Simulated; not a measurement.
# Ir4Te4Cu4, PBE: a self-consistent calculation at fixed positions

Program: an electronic-structure code (development build), plane waves with its own PAW datasets. The cell is a known structure type with other elements put in, then strained and with its atoms displaced. It was generated, and needn't be a real material.

## Input

Lengths are in Å, energies in eV and positions fractional. Keys for the starting density, mixing and convergence are left out.

```yaml
crystal:
  lattice:
    - [0.000959, 5.415358, 4.041994]
    - [0.011157, -5.408275, 4.032459]
    - [6.185718, -0.009362, -4.027916]
  atoms:
    - { symbol: Ir, position: [0.63015, 0.590214, 0.227931] }
    - { symbol: Ir, position: [0.346855, 0.331414, 0.755861] }
    - { symbol: Ir, position: [0.104301, 0.585217, 0.233444] }
    - { symbol: Ir, position: [0.368647, 0.917305, 0.757881] }
    - { symbol: Te, position: [0.693251, 0.307493, 0.962472] }
    - { symbol: Te, position: [0.32015, 0.743241, 0.021601] }
    - { symbol: Te, position: [0.505854, 0.5911, 0.555641] }
    - { symbol: Te, position: [0.096675, 0.942901, 0.459702] }
    - { symbol: Cu, position: [0.860494, 0.54827, 0.719283] }
    - { symbol: Cu, position: [0.813345, 0.160755, 0.263683] }
    - { symbol: Cu, position: [0.903248, 0.058671, 0.781064] }
    - { symbol: Cu, position: [0.304103, 0.13469, 0.238284] }
kpoints:
  mp_grid: { grid: [3, 3, 3], shift: [0.5, 0.5, 0.0] }
magnetization:
  spin_polarized: false
scf:
  occupations: { method: fermi_dirac }
  lower_state_search: "off"
hamiltonian:
  pseudopotentials: { kind: paw }
  xc: pbe
basis:
  ecutwfc: 420
```

## Result

- Free energy: -102152.3442 eV per cell, -8512.6953 eV per atom (its zero depends on the PAW datasets)
- Energy extrapolated to zero smearing: -102152.1873 eV per cell
- Valence electrons: 208
- k-points at the start of the run: 14
- Spin: not polarised

Electrons near each atom are the smooth valence density's integral over a sphere (radii in Å: Ir 1.40, Te 1.40, Cu 1.40). The spheres may overlap, only waves up to 11 Å⁻¹ are summed, and the values aren't ionic charges.

| Atom | Electrons |
|---|---|
| Ir 1 | 15.83 |
| Ir 2 | 16.11 |
| Ir 3 | 16.00 |
| Ir 4 | 16.13 |
| Te 5 | 14.58 |
| Te 6 | 14.15 |
| Te 7 | 14.12 |
| Te 8 | 14.45 |
| Cu 9 | 18.25 |
| Cu 10 | 18.04 |
| Cu 11 | 18.03 |
| Cu 12 | 18.15 |

Long-wave Fourier components of the smooth valence density, as its integral over the cell times exp(-iG·r), in electrons:

| h k l | d, Å | Re | Im |
|---|---|---|---|
| 0 0 1 | 6.192 | 5.49 | 2.25 |
| 1 0 0 | 5.743 | -2.98 | -4.59 |
| 0 1 0 | 5.740 | -2.83 | -6.32 |
| 1 0 -1 | 5.737 | -3.92 | 6.85 |
| 0 1 -1 | 5.724 | -0.22 | -11.4 |
| 1 -1 0 | 5.412 | -0.94 | -16.9 |
| 1 -1 -1 | 4.079 | -31.9 | -1.94 |
| 1 -1 1 | 4.071 | -27.6 | 10.7 |
| 1 1 -1 | 4.037 | 2.02 | 8.66 |
| 0 1 1 | 3.485 | -6.51 | -9.82 |
| 1 0 1 | 3.483 | -14.4 | 2.20 |
| 1 0 -2 | 3.479 | -12.0 | -20.2 |
| 0 1 -2 | 3.474 | -21.9 | 1.87 |
| 1 1 0 | 3.386 | 31.4 | -21.8 |

This state isn't known to be the ground state.
